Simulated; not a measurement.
# CuS, r2SCAN +U: a self-consistent calculation at fixed positions

Program: an electronic-structure code (development build), plane waves with its own PAW datasets. The system is an isolated atom, molecule or cluster in a periodic box.

## Input

Lengths are in Å, energies in eV and positions fractional. Keys for the starting density, mixing and convergence are left out.

```yaml
crystal:
  lattice:
    - [10.445458, 0.0, 0.0]
    - [0.0, 11.709157, 0.0]
    - [0.0, 0.0, 14.659864]
  atoms:
    - { symbol: Cu, position: [0.448489, 0.497992, 0.785728] }
    - { symbol: S, position: [0.454641, 0.504029, 0.570986] }
kpoints:
  mp_grid: { grid: [1, 1, 1], shift: [0.0, 0.0, 0.0] }
magnetization:
  spin_polarized: false
scf:
  occupations: { method: fermi_dirac }
  lower_state_search: "off"
hamiltonian:
  pseudopotentials: { kind: paw }
  xc: r2scan
  hubbard: { projectors: atomic, sites: [{ species: Cu, l: d, u_eff: 6.65 }] }
basis:
  ecutwfc: 500
```

## Result

- Free energy: -7530.6247 eV per cell, -3765.3124 eV per atom (its zero depends on the PAW datasets)
- Energy extrapolated to zero smearing: -7530.5118 eV per cell
- Valence electrons: 25
- k-points at the start of the run: 1
- Spin: not polarised

Electrons near each atom are the smooth valence density's integral over a sphere (radii in Å: Cu 1.40, S 1.32). The spheres may overlap, only waves up to 11 Å⁻¹ are summed, and the values aren't ionic charges.

| Atom | Electrons |
|---|---|
| Cu 1 | 17.80 |
| S 2 | 4.80 |

Eigenvalues of the Hubbard occupation matrices (for one spin):

- Cu 1 3d: 1.00 1.00 1.00 1.00 1.00

Long-wave Fourier components of the smooth valence density, as its integral over the cell times exp(-iG·r), in electrons:

| h k l | d, Å | Re | Im |
|---|---|---|---|
| 0 0 1 | 14.660 | -1.44 | 20.7 |
| 0 1 0 | 11.709 | -24.3 | -0.08 |
| 1 0 0 | 10.445 | -22.9 | -7.44 |
| 0 1 1 | 9.149 | 1.32 | -20.3 |
| 0 1 -1 | 9.149 | 1.00 | 20.0 |
| 1 0 1 | 8.507 | 7.37 | -18.9 |
| 1 0 -1 | 8.507 | -5.18 | 19.2 |
| 1 1 0 | 7.795 | 22.2 | 7.31 |
| 1 -1 0 | 7.795 | 22.3 | 7.15 |
| 0 0 2 | 7.330 | -12.8 | 3.36 |
| 1 1 1 | 6.882 | -7.19 | 18.6 |
| 1 1 -1 | 6.882 | 5.38 | -18.5 |
| 1 -1 1 | 6.882 | -6.79 | 18.4 |
| 1 -1 -1 | 6.882 | 5.18 | -18.9 |

This state isn't known to be the ground state.
